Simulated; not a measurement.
# Ta4O10, r2SCAN: a self-consistent calculation at fixed positions

Program: an electronic-structure code (development build), plane waves with its own PAW datasets. The cell is strained, with displaced atoms. It was generated, and needn't be a real material.

## Input

Lengths are in Å, energies in eV and positions fractional. Keys for the starting density, mixing and convergence are left out.

```yaml
crystal:
  lattice:
    - [6.61757425, 2.49406227, 0.00912579]
    - [6.63208508, -2.53228575, 0.01980407]
    - [1.39929378, 0.00771422, -5.59754185]
  atoms:
    - { symbol: Ta, position: [0.38262798, 0.89886109, 0.7440394] }
    - { symbol: Ta, position: [0.11623288, 0.59091517, 0.76862982] }
    - { symbol: Ta, position: [0.62034497, 0.11832299, 0.24954763] }
    - { symbol: Ta, position: [0.89988516, 0.36557538, 0.2438637] }
    - { symbol: O, position: [0.11223152, 0.90485832, 0.75125065] }
    - { symbol: O, position: [0.87489097, 0.11967398, 0.24114303] }
    - { symbol: O, position: [0.43936526, 0.33741092, 0.00776195] }
    - { symbol: O, position: [0.6563145, 0.56281748, 0.4939707] }
    - { symbol: O, position: [0.5776805, 0.64008077, 0.00903621] }
    - { symbol: O, position: [0.32908593, 0.45222207, 0.51334145] }
    - { symbol: O, position: [0.73764384, 0.86025734, 0.64774596] }
    - { symbol: O, position: [0.13606374, 0.25987098, 0.86198381] }
    - { symbol: O, position: [0.28096269, 0.10374437, 0.37568892] }
    - { symbol: O, position: [0.88034432, 0.71800441, 0.15283198] }
kpoints:
  mp_grid: { grid: [4, 4, 3], shift: [0.5, 0.0, 0.5] }
magnetization:
  spin_polarized: false
scf:
  occupations: { method: fermi_dirac }
  lower_state_search: "off"
hamiltonian:
  pseudopotentials: { kind: paw }
  xc: r2scan
basis:
  ecutwfc: 500
```

## Result

- Free energy: -45477.2262 eV per cell, -3248.3733 eV per atom (its zero depends on the PAW datasets)
- Energy extrapolated to zero smearing: -45477.2262 eV per cell
- Valence electrons: 112
- k-points at the start of the run: 24
- Spin: not polarised

Electrons near each atom are the smooth valence density's integral over a sphere (radii in Å: Ta 1.40, O 0.95). The spheres may overlap, only waves up to 11 Å⁻¹ are summed, and the values aren't ionic charges.

| Atom | Electrons |
|---|---|
| Ta 1 | 11.73 |
| Ta 2 | 11.86 |
| Ta 3 | 12.14 |
| Ta 4 | 11.77 |
| O 5 | 5.75 |
| O 6 | 5.93 |
| O 7 | 5.94 |
| O 8 | 5.80 |
| O 9 | 5.78 |
| O 10 | 5.91 |
| O 11 | 5.73 |
| O 12 | 5.80 |
| O 13 | 5.73 |
| O 14 | 5.70 |

Long-wave Fourier components of the smooth valence density, as its integral over the cell times exp(-iG·r), in electrons:

| h k l | d, Å | Re | Im |
|---|---|---|---|
| 1 1 0 | 6.431 | -9.14 | -1.29 |
| 0 0 1 | 5.601 | 1.07 | -0.16 |
| 1 1 1 | 4.839 | 0.60 | -1.58 |
| 0 1 0 | 4.692 | -1.33 | -2.32 |
| 1 0 0 | 4.671 | -0.63 | -0.21 |
| 1 1 -1 | 3.796 | -0.11 | 3.94 |
| 1 0 1 | 3.760 | 28.5 | 0.69 |
| 0 1 1 | 3.755 | -26.2 | -1.35 |
| 0 1 -1 | 3.457 | 19.3 | -1.58 |
| 1 0 -1 | 3.436 | -22.1 | 0.72 |
| 1 2 0 | 3.272 | 2.29 | -4.74 |
| 2 1 0 | 3.251 | 0.23 | 1.43 |
| 2 2 0 | 3.215 | -28.9 | -1.24 |
| 2 2 1 | 3.132 | 1.86 | 0.99 |

This state isn't known to be the ground state.
